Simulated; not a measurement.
# CoF4Lu2, PBEsol +U: a self-consistent calculation at fixed positions

Program: an electronic-structure code (development build), plane waves with its own PAW datasets. The cell is a known structure type with other elements put in, then strained and with its atoms displaced. It was generated, and needn't be a real material.

## Input

Lengths are in Å, energies in eV and positions fractional. Keys for the starting density, mixing and convergence are left out.

```yaml
crystal:
  lattice:
    - [0.010807, 3.841834, -0.093864]
    - [3.633344, 0.010807, 0.000997]
    - [1.820448, 2.079511, -5.849326]
  atoms:
    - { symbol: Co, position: [0.045087, 0.96503, 0.008026] }
    - { symbol: F, position: [0.146147, 0.146988, 0.71059] }
    - { symbol: F, position: [0.796784, 0.81945, 0.296215] }
    - { symbol: Lu, position: [0.377117, 0.358943, 0.308933] }
    - { symbol: Lu, position: [0.659839, 0.654088, 0.705179] }
    - { symbol: F, position: [0.987119, 0.504841, 0.990776] }
    - { symbol: F, position: [0.514047, 0.015797, 0.009951] }
kpoints:
  mp_grid: { grid: [5, 5, 3], shift: [0.0, 0.5, 0.0] }
magnetization:
  spin_polarized: true
scf:
  occupations: { method: methfessel_paxton, width: 0.0707 }
hamiltonian:
  pseudopotentials: { kind: paw }
  xc: pbesol
  hubbard:
    projectors: all-electron-ortho-atomic
    sites:
      - { species: Co, l: d, u_eff: 3.17 }
      - { species: F, l: p, u_eff: 0.0 }
    v: [{ species: [Co, F], l: [d, p], v: 1.13, r_cut: 2.04 }]
basis:
  ecutwfc: 420
```

## Result

- Free energy: -37515.0033 eV per cell, -5359.2862 eV per atom (its zero depends on the PAW datasets)
- Energy extrapolated to zero smearing: -37515.0034 eV per cell
- Valence electrons: 95
- k-points at the start of the run: 38
- Spin: collinear
- Total spin moment of the cell: about 1.2 μB

Electrons near each atom are the smooth valence density's integral over a sphere (radii in Å: Co 1.39, F 0.96, Lu 1.40). The spheres may overlap, only waves up to 11 Å⁻¹ are summed, and the values aren't ionic charges. The spin moments are the program's own, from other spheres that don't overlap.

| Atom | Electrons | Spin moment, μB |
|---|---|---|
| Co 1 | 19.39 | 1.46 |
| F 2 | 6.82 | -0.02 |
| F 3 | 6.85 | -0.03 |
| Lu 4 | 22.91 | -0.06 |
| Lu 5 | 22.87 | -0.07 |
| F 6 | 6.87 | 0.06 |
| F 7 | 6.82 | 0.06 |

Long-wave Fourier components of the smooth valence density, as its integral over the cell times exp(-iG·r), in electrons:

| h k l | d, Å | Re | Im |
|---|---|---|---|
| 0 0 1 | 5.797 | 10.7 | -0.12 |
| 1 0 1 | 3.700 | 1.55 | 1.73 |
| 1 0 0 | 3.590 | -5.12 | 0.86 |
| 0 1 0 | 3.468 | -3.05 | 4.07 |
| 0 1 1 | 3.466 | 0.33 | 3.69 |
| 0 0 2 | 2.899 | -12.6 | 1.48 |
| 1 0 2 | 2.795 | 34.1 | -10.2 |
| 1 0 -1 | 2.657 | 31.6 | -6.65 |
| 0 1 -1 | 2.648 | 32.0 | 2.33 |
| 0 1 2 | 2.646 | 33.2 | -4.66 |
| 1 1 1 | 2.646 | 42.1 | -4.51 |
| 1 -1 0 | 2.631 | 41.6 | -7.99 |
| 1 1 2 | 2.439 | -9.21 | 1.78 |
| 1 -1 1 | 2.428 | -12.2 | -5.32 |

This state isn't known to be the ground state.
